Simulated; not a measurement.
# C2S4, r2SCAN: a self-consistent calculation at fixed positions

Program: an electronic-structure code (development build), plane waves with its own PAW datasets. The cell is strained, with displaced atoms. It was generated, and needn't be a real material.

## Input

Lengths are in Å, energies in eV and positions fractional. Keys for the starting density, mixing and convergence are left out.

```yaml
crystal:
  lattice:
    - [2.930823, 2.688229, 0.035781]
    - [2.97135, -2.733422, 0.05227]
    - [-0.121828, 0.025441, -8.168482]
  atoms:
    - { symbol: C, position: [0.992884, 0.039979, 0.991888] }
    - { symbol: C, position: [0.479502, 0.491353, 0.498023] }
    - { symbol: S, position: [0.256185, 0.765758, 0.878338] }
    - { symbol: S, position: [0.296031, 0.685967, 0.373844] }
    - { symbol: S, position: [0.751473, 0.207479, 0.129109] }
    - { symbol: S, position: [0.7197, 0.254773, 0.643004] }
kpoints:
  mp_grid: { grid: [5, 5, 3], shift: [0.5, 0.0, 0.5] }
magnetization:
  spin_polarized: false
scf:
  occupations: { method: methfessel_paxton, width: 0.1123 }
  lower_state_search: "off"
hamiltonian:
  pseudopotentials: { kind: paw }
  xc: r2scan
basis:
  ecutwfc: 500
```

## Result

- Free energy: -4122.9290 eV per cell, -687.1548 eV per atom (its zero depends on the PAW datasets)
- Energy extrapolated to zero smearing: -4122.9290 eV per cell
- Valence electrons: 32
- k-points at the start of the run: 38
- Spin: not polarised

Electrons near each atom are the smooth valence density's integral over a sphere (radii in Å: C 1.06, S 1.32). The spheres may overlap, only waves up to 11 Å⁻¹ are summed, and the values aren't ionic charges.

| Atom | Electrons |
|---|---|
| C 1 | 3.96 |
| C 2 | 4.21 |
| S 3 | 5.36 |
| S 4 | 5.92 |
| S 5 | 5.62 |
| S 6 | 5.33 |

Long-wave Fourier components of the smooth valence density, as its integral over the cell times exp(-iG·r), in electrons:

| h k l | d, Å | Re | Im |
|---|---|---|---|
| 0 0 1 | 8.166 | 0.44 | 0.43 |
| 0 0 2 | 4.083 | 4.94 | 0.33 |
| 0 1 0 | 4.022 | -0.32 | -1.04 |
| 1 0 0 | 3.962 | -1.81 | -0.10 |
| 0 1 -1 | 3.644 | 6.85 | -0.96 |
| 1 0 -1 | 3.587 | 6.29 | 0.31 |
| 0 1 1 | 3.573 | 7.11 | 0.27 |
| 1 0 1 | 3.543 | 6.03 | 0.72 |
| 1 1 0 | 2.950 | 13.8 | 0.89 |
| 0 1 -2 | 2.901 | 9.11 | 1.28 |
| 1 0 -2 | 2.866 | -9.14 | -0.62 |
| 0 1 2 | 2.831 | -8.86 | -1.02 |
| 1 0 2 | 2.821 | 8.98 | -1.12 |
| 1 1 -1 | 2.801 | -0.45 | -1.08 |

This state isn't known to be the ground state.
